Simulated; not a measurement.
# Ce2Zn6Si3, a composed functional: a self-consistent calculation at fixed positions

Program: an electronic-structure code (development build), plane waves with its own PAW datasets. The cell is a known structure type with other elements put in, then strained and with its atoms displaced. It was generated, and needn't be a real material.

## Input

Lengths are in Å, energies in eV and positions fractional. Keys for the starting density, mixing and convergence are left out.

```yaml
crystal:
  lattice:
    - [3.768015, 6.596413, 0.015414]
    - [-3.826165, 6.629987, 0.045808]
    - [-0.016296, 0.018951, 4.084788]
  atoms:
    - { symbol: Ce, position: [0.334987, 0.332884, 0.007094] }
    - { symbol: Ce, position: [0.660923, 0.670043, 0.009367] }
    - { symbol: Zn, position: [0.704789, 0.306448, 0.495594] }
    - { symbol: Zn, position: [0.292827, 0.979982, 0.479997] }
    - { symbol: Zn, position: [0.003264, 0.703117, 0.508082] }
    - { symbol: Si, position: [0.38124, 0.626171, 0.528327] }
    - { symbol: Si, position: [0.599636, 0.021002, 0.510447] }
    - { symbol: Si, position: [0.004031, 0.381462, 0.496353] }
    - { symbol: Zn, position: [0.202405, 0.803711, 0.991684] }
    - { symbol: Zn, position: [0.805086, 0.005613, 0.002362] }
    - { symbol: Zn, position: [0.993885, 0.196605, 0.99623] }
kpoints:
  mp_grid: { grid: [3, 3, 5], shift: [0.0, 0.0, 0.0] }
magnetization:
  spin_polarized: false
scf:
  occupations: { method: fermi_dirac }
  lower_state_search: "off"
hamiltonian:
  pseudopotentials: { kind: paw }
  xc: { exchange: { rpbe: 0.39, b88: 0.61 }, correlation: pbe }
basis:
  ecutwfc: 420
```

## Result

- Free energy: -35069.9431 eV per cell, -3188.1766 eV per atom (its zero depends on the PAW datasets)
- Energy extrapolated to zero smearing: -35069.6931 eV per cell
- Valence electrons: 108
- k-points at the start of the run: 23
- Spin: not polarised

Electrons near each atom are the smooth valence density's integral over a sphere (radii in Å: Ce 1.40, Zn 1.40, Si 1.40). The spheres may overlap, only waves up to 11 Å⁻¹ are summed, and the values aren't ionic charges.

| Atom | Electrons |
|---|---|
| Ce 1 | 9.35 |
| Ce 2 | 9.33 |
| Zn 3 | 11.29 |
| Zn 4 | 11.35 |
| Zn 5 | 11.24 |
| Si 6 | 3.54 |
| Si 7 | 3.38 |
| Si 8 | 3.42 |
| Zn 9 | 11.53 |
| Zn 10 | 11.39 |
| Zn 11 | 11.43 |

Long-wave Fourier components of the smooth valence density, as its integral over the cell times exp(-iG·r), in electrons:

| h k l | d, Å | Re | Im |
|---|---|---|---|
| 1 1 0 | 6.613 | 14.6 | -1.61 |
| 0 1 0 | 6.611 | 11.3 | 0.97 |
| 1 0 0 | 6.561 | 11.2 | -0.51 |
| 0 0 1 | 4.085 | 7.73 | -0.66 |
| 1 2 0 | 3.827 | -1.26 | -7.22 |
| 2 1 0 | 3.798 | -3.58 | 6.69 |
| 1 -1 0 | 3.797 | -6.23 | -6.63 |
| 0 1 1 | 3.493 | 6.19 | -2.30 |
| 1 1 1 | 3.490 | 4.32 | 1.29 |
| 1 0 -1 | 3.471 | 5.77 | -0.64 |
| 1 0 1 | 3.464 | 5.62 | 1.59 |
| 1 1 -1 | 3.461 | 7.14 | -0.35 |
| 0 1 -1 | 3.457 | 8.06 | -0.55 |
| 2 2 0 | 3.306 | -15.2 | -4.17 |

This state isn't known to be the ground state.
